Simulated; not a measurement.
# TlCs2F6Si, r2SCAN: a self-consistent calculation at fixed positions

Program: an electronic-structure code (development build), plane waves with its own PAW datasets. The cell is a known structure type with other elements put in, then strained and with its atoms displaced. It was generated, and needn't be a real material.

## Input

Lengths are in Å, energies in eV and positions fractional. Keys for the starting density, mixing and convergence are left out.

```yaml
crystal:
  lattice:
    - [0.0263, 4.573285, 4.839149]
    - [4.670622, -0.082769, 4.948219]
    - [4.55397, 4.565703, 0.033882]
  atoms:
    - { symbol: Tl, position: [0.49412, 0.520902, 0.496409] }
    - { symbol: Cs, position: [0.215352, 0.264358, 0.243232] }
    - { symbol: Cs, position: [0.700854, 0.783373, 0.76093] }
    - { symbol: F, position: [0.816231, 0.230928, 0.211335] }
    - { symbol: F, position: [0.211459, 0.790247, 0.250884] }
    - { symbol: F, position: [0.212176, 0.760441, 0.795165] }
    - { symbol: F, position: [0.781821, 0.237281, 0.753026] }
    - { symbol: F, position: [0.223936, 0.230759, 0.768968] }
    - { symbol: F, position: [0.79333, 0.776601, 0.238428] }
    - { symbol: Si, position: [0.029028, 0.00251, 0.989422] }
kpoints:
  mp_grid: { grid: [4, 3, 4], shift: [0.5, 0.5, 0.0] }
magnetization:
  spin_polarized: false
scf:
  occupations: { method: fermi_dirac }
  lower_state_search: "off"
hamiltonian:
  pseudopotentials: { kind: paw }
  xc: r2scan
basis:
  ecutwfc: 500
```

## Result

- Free energy: -28334.8914 eV per cell, -2833.4891 eV per atom (its zero depends on the PAW datasets)
- Energy extrapolated to zero smearing: -28334.8453 eV per cell
- Valence electrons: 77
- k-points at the start of the run: 24
- Spin: not polarised

Electrons near each atom are the smooth valence density's integral over a sphere (radii in Å: Tl 1.40, Cs 1.40, F 0.96, Si 1.40). The spheres may overlap, only waves up to 11 Å⁻¹ are summed, and the values aren't ionic charges.

| Atom | Electrons |
|---|---|
| Tl 1 | 11.18 |
| Cs 2 | 6.69 |
| Cs 3 | 6.68 |
| F 4 | 6.68 |
| F 5 | 6.69 |
| F 6 | 6.69 |
| F 7 | 6.66 |
| F 8 | 6.68 |
| F 9 | 6.66 |
| Si 10 | 2.97 |

Long-wave Fourier components of the smooth valence density, as its integral over the cell times exp(-iG·r), in electrons:

| h k l | d, Å | Re | Im |
|---|---|---|---|
| 0 1 0 | 5.534 | -1.88 | 0.97 |
| 1 1 1 | 5.404 | -4.16 | -0.02 |
| 1 0 0 | 5.370 | 1.47 | -1.30 |
| 0 0 1 | 5.353 | -2.51 | -0.24 |
| 1 1 0 | 4.875 | 14.1 | -3.29 |
| 1 0 1 | 4.610 | 14.0 | -4.82 |
| 0 1 1 | 4.597 | 14.4 | -1.12 |
| 1 2 1 | 3.396 | 5.38 | -2.01 |
| 0 1 -1 | 3.375 | 4.75 | -0.90 |
| 2 1 1 | 3.324 | 5.06 | 2.31 |
| 1 0 -1 | 3.296 | 6.15 | 3.15 |
| 1 -1 0 | 3.287 | 5.42 | 3.64 |
| 1 1 2 | 3.224 | 4.17 | 0.94 |
| 1 2 0 | 2.951 | -11.9 | 1.74 |

This state isn't known to be the ground state.
